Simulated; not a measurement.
# F8Nb2Nd2, r2SCAN: a self-consistent calculation at fixed positions

Program: an electronic-structure code (development build), plane waves with its own PAW datasets. The cell is a known structure type with other elements put in, then strained and with its atoms displaced. It was generated, and needn't be a real material.

## Input

Lengths are in Å, energies in eV and positions fractional. Keys for the starting density, mixing and convergence are left out.

```yaml
crystal:
  lattice:
    - [-0.416199, -0.049393, 5.366663]
    - [5.671041, -0.096627, 0.010128]
    - [2.527794, 5.94872, 2.626095]
  atoms:
    - { symbol: F, position: [0.026927, 0.181021, 0.020751] }
    - { symbol: F, position: [0.404274, 0.743767, 0.029383] }
    - { symbol: F, position: [0.003318, 0.799431, 0.946499] }
    - { symbol: F, position: [0.563304, 0.282295, 0.938085] }
    - { symbol: F, position: [0.233359, 0.916265, 0.461226] }
    - { symbol: F, position: [0.797676, 0.642358, 0.452037] }
    - { symbol: F, position: [0.689672, 0.034754, 0.602566] }
    - { symbol: F, position: [0.171668, 0.394377, 0.593783] }
    - { symbol: Nb, position: [0.091089, 0.885886, 0.210909] }
    - { symbol: Nb, position: [0.850519, 0.112668, 0.77615] }
    - { symbol: Nd, position: [0.634057, 0.361314, 0.252889] }
    - { symbol: Nd, position: [0.338932, 0.573416, 0.759762] }
kpoints:
  mp_grid: { grid: [4, 4, 3], shift: [0.5, 0.0, 0.5] }
magnetization:
  spin_polarized: false
scf:
  occupations: { method: fermi_dirac }
  lower_state_search: standard
hamiltonian:
  pseudopotentials: { kind: paw }
  xc: r2scan
basis:
  ecutwfc: 500
```

## Result

- Free energy: -30296.9705 eV per cell, -2524.7475 eV per atom (its zero depends on the PAW datasets)
- Energy extrapolated to zero smearing: -30296.5181 eV per cell
- Valence electrons: 110
- k-points at the start of the run: 24
- Spin: not polarised

Electrons near each atom are the smooth valence density's integral over a sphere (radii in Å: F 0.96, Nb 1.40, Nd 1.40). The spheres may overlap, only waves up to 11 Å⁻¹ are summed, and the values aren't ionic charges.

| Atom | Electrons |
|---|---|
| F 1 | 6.88 |
| F 2 | 6.75 |
| F 3 | 6.78 |
| F 4 | 6.78 |
| F 5 | 6.73 |
| F 6 | 6.83 |
| F 7 | 6.83 |
| F 8 | 6.84 |
| Nb 9 | 11.85 |
| Nb 10 | 11.82 |
| Nd 11 | 11.51 |
| Nd 12 | 11.64 |

Long-wave Fourier components of the smooth valence density, as its integral over the cell times exp(-iG·r), in electrons:

| h k l | d, Å | Re | Im |
|---|---|---|---|
| 0 0 1 | 6.018 | 6.76 | 6.71 |
| 0 1 0 | 5.187 | 5.19 | 0.15 |
| 0 1 1 | 5.049 | 9.71 | -3.80 |
| 1 0 0 | 4.940 | 6.83 | -0.72 |
| 1 0 1 | 4.864 | 2.42 | -4.16 |
| 1 -1 0 | 4.048 | 0.60 | -0.69 |
| 1 1 1 | 3.752 | 3.82 | -2.27 |
| 1 -1 1 | 3.374 | -30.7 | -2.03 |
| 1 -1 -1 | 3.345 | 34.8 | 2.68 |
| 0 1 -1 | 3.327 | -3.42 | -0.65 |
| 1 0 -1 | 3.246 | 0.54 | -1.16 |
| 1 1 0 | 3.239 | 29.6 | 8.01 |
| 0 1 2 | 3.219 | 1.58 | 4.86 |
| 1 0 2 | 3.182 | -3.01 | -6.04 |

This state isn't known to be the ground state.
